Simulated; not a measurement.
# S2O8Cr2, PBE +U: a self-consistent calculation at fixed positions

Program: an electronic-structure code (development build), plane waves with its own PAW datasets. The cell is a known structure type with other elements put in, at an estimated volume. It was generated, and needn't be a real material.

## Input

Lengths are in Å, energies in eV and positions fractional. Keys for the starting density, mixing and convergence are left out.

```yaml
crystal:
  lattice:
    - [2.59565235, 3.96518295, 0.0]
    - [2.59565235, -3.96518295, 0.0]
    - [0.0, 0.0, -6.74958361]
  atoms:
    - { symbol: S, position: [0.35, 0.65, 0.75] }
    - { symbol: S, position: [0.65, 0.35, 0.25] }
    - { symbol: O, position: [0.25, 0.75, 0.942] }
    - { symbol: O, position: [0.75, 0.25, 0.442] }
    - { symbol: O, position: [0.75, 0.25, 0.058] }
    - { symbol: O, position: [0.25, 0.75, 0.558] }
    - { symbol: Cr, position: [0.0, 0.0, 0.0], spin: 3.0 }
    - { symbol: Cr, position: [0.0, 0.0, 0.5], spin: 3.0 }
    - { symbol: O, position: [0.719, 0.781, 0.75] }
    - { symbol: O, position: [0.281, 0.219, 0.25] }
    - { symbol: O, position: [0.781, 0.719, 0.25] }
    - { symbol: O, position: [0.219, 0.281, 0.75] }
kpoints:
  mp_grid: { grid: [4, 4, 3], shift: [0.5, 0.5, 0.5] }
magnetization:
  spin_polarized: true
scf:
  occupations: { method: cold, width: 0.0545 }
  lower_state_search: "off"
hamiltonian:
  pseudopotentials: { kind: paw }
  xc: pbe
  hubbard:
    projectors: all-electron-ortho-atomic
    sites: [{ species: Cr, l: d, u: 5.71, j: 0.76 }]
basis:
  ecutwfc: 420
```

## Result

- Free energy: -13091.2194 eV per cell, -1090.9349 eV per atom (its zero depends on the PAW datasets)
- Energy extrapolated to zero smearing: -13091.2194 eV per cell
- Valence electrons: 88
- k-points at the start of the run: 12
- Spin: collinear
- Total spin moment of the cell: about 8.0 μB

Electrons near each atom are the smooth valence density's integral over a sphere (radii in Å: S 1.32, O 0.95, Cr 1.40). The spheres may overlap, only waves up to 11 Å⁻¹ are summed, and the values aren't ionic charges. The spin moments are the program's own, from other spheres that don't overlap.

| Atom | Electrons | Spin moment, μB |
|---|---|---|
| S 1 | 8.66 | 0.02 |
| S 2 | 8.66 | 0.02 |
| O 3 | 5.89 | 0.00 |
| O 4 | 5.89 | 0.00 |
| O 5 | 5.89 | 0.00 |
| O 6 | 5.89 | 0.00 |
| Cr 7 | 13.37 | 3.12 |
| Cr 8 | 13.37 | 3.12 |
| O 9 | 5.83 | 0.01 |
| O 10 | 5.83 | 0.01 |
| O 11 | 5.83 | 0.01 |
| O 12 | 5.83 | 0.01 |

Long-wave Fourier components of the smooth valence density, as its integral over the cell times exp(-iG·r), in electrons:

| h k l | d, Å | Re | Im |
|---|---|---|---|
| 0 1 0 | 4.343 | 18.0 | 0.00 |
| 1 0 0 | 4.343 | 18.0 | 0.00 |
| 1 -1 0 | 3.965 | 17.9 | 0.00 |
| 0 1 1 | 3.652 | -11.8 | 0.00 |
| 0 1 -1 | 3.652 | 11.8 | 0.00 |
| 1 0 1 | 3.652 | 11.8 | 0.00 |
| 1 0 -1 | 3.652 | -11.8 | 0.00 |
| 1 -1 1 | 3.419 | -12.4 | 0.00 |
| 1 -1 -1 | 3.419 | 12.4 | 0.00 |
| 0 0 2 | 3.375 | 9.75 | 0.00 |
| 0 1 2 | 2.665 | 19.4 | 0.00 |
| 0 1 -2 | 2.665 | 19.4 | 0.00 |
| 1 0 2 | 2.665 | 19.4 | 0.00 |
| 1 0 -2 | 2.665 | 19.4 | 0.00 |

This state isn't known to be the ground state.
